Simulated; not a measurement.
# Sm2O2, PBE: a self-consistent calculation at fixed positions

Program: an electronic-structure code (development build), plane waves with its own PAW datasets. The cell is a known structure type with other elements put in, at an estimated volume. It was generated, and needn't be a real material.

## Input

Lengths are in Å, energies in eV and positions fractional. Keys for the starting density, mixing and convergence are left out.

```yaml
crystal:
  lattice:
    - [5.10816108, 2.55408054, 2.55408054]
    - [2.55408054, 5.10816108, 2.55408054]
    - [2.55408054, 2.55408054, 5.10816108]
  symmetry: { detect: false, time_reversal: true }
  atoms:
    - { symbol: Sm, position: [0.0, 0.0, 0.0], spin: 6.0 }
    - { symbol: Sm, position: [0.5, 0.5, 0.5], spin: 6.0 }
    - { symbol: O, position: [0.25, 0.25, 0.25] }
    - { symbol: O, position: [0.75, 0.75, 0.75] }
kpoints:
  mp_grid: { grid: [6, 6, 6], shift: [0.0, 0.0, 0.0] }
magnetization:
  spin_polarized: true
scf:
  occupations: { method: fermi_dirac, width: 0.0675 }
hamiltonian:
  pseudopotentials: { kind: paw }
  xc: pbe
basis:
  ecutwfc: 420
```

## Result

- Free energy: -17630.2817 eV per cell, -4407.5704 eV per atom (its zero depends on the PAW datasets)
- Energy extrapolated to zero smearing: -17630.1748 eV per cell
- Valence electrons: 44
- k-points at the start of the run: 112
- Spin: collinear
- Total spin moment of the cell: about 11.8 μB

Electrons near each atom are the smooth valence density's integral over a sphere (radii in Å: Sm 1.40, O 0.95). The spheres may overlap, only waves up to 11 Å⁻¹ are summed, and the values aren't ionic charges. The spin moments are the program's own, from other spheres that don't overlap.

| Atom | Electrons | Spin moment, μB |
|---|---|---|
| Sm 1 | 13.84 | 5.53 |
| Sm 2 | 13.83 | 5.53 |
| O 3 | 5.62 | -0.08 |
| O 4 | 5.62 | -0.08 |

Long-wave Fourier components of the smooth valence density, as its integral over the cell times exp(-iG·r), in electrons:

| h k l | d, Å | Re | Im |
|---|---|---|---|
| 0 1 1 | 2.949 | 8.35 | 0.00 |
| 1 0 1 | 2.949 | 8.35 | 0.00 |
| 1 1 0 | 2.949 | 8.35 | 0.00 |
| 2 2 2 | 2.949 | 8.36 | 0.00 |
| 1 1 2 | 2.554 | 22.9 | 0.00 |
| 1 2 1 | 2.554 | 22.9 | 0.00 |
| 2 1 1 | 2.554 | 22.9 | 0.00 |
| 3 3 2 | 1.806 | 13.6 | 0.00 |
| 1 0 -1 | 1.806 | 13.6 | 0.00 |
| 3 2 3 | 1.806 | 13.6 | 0.00 |
| 0 1 -1 | 1.806 | 13.6 | 0.00 |
| 1 -1 0 | 1.806 | 13.6 | 0.00 |
| 2 3 3 | 1.806 | 13.6 | 0.00 |
| 1 3 2 | 1.540 | 2.07 | 0.00 |

This state isn't known to be the ground state. An open f shell has many self-consistent states, and a run often ends in a higher one.
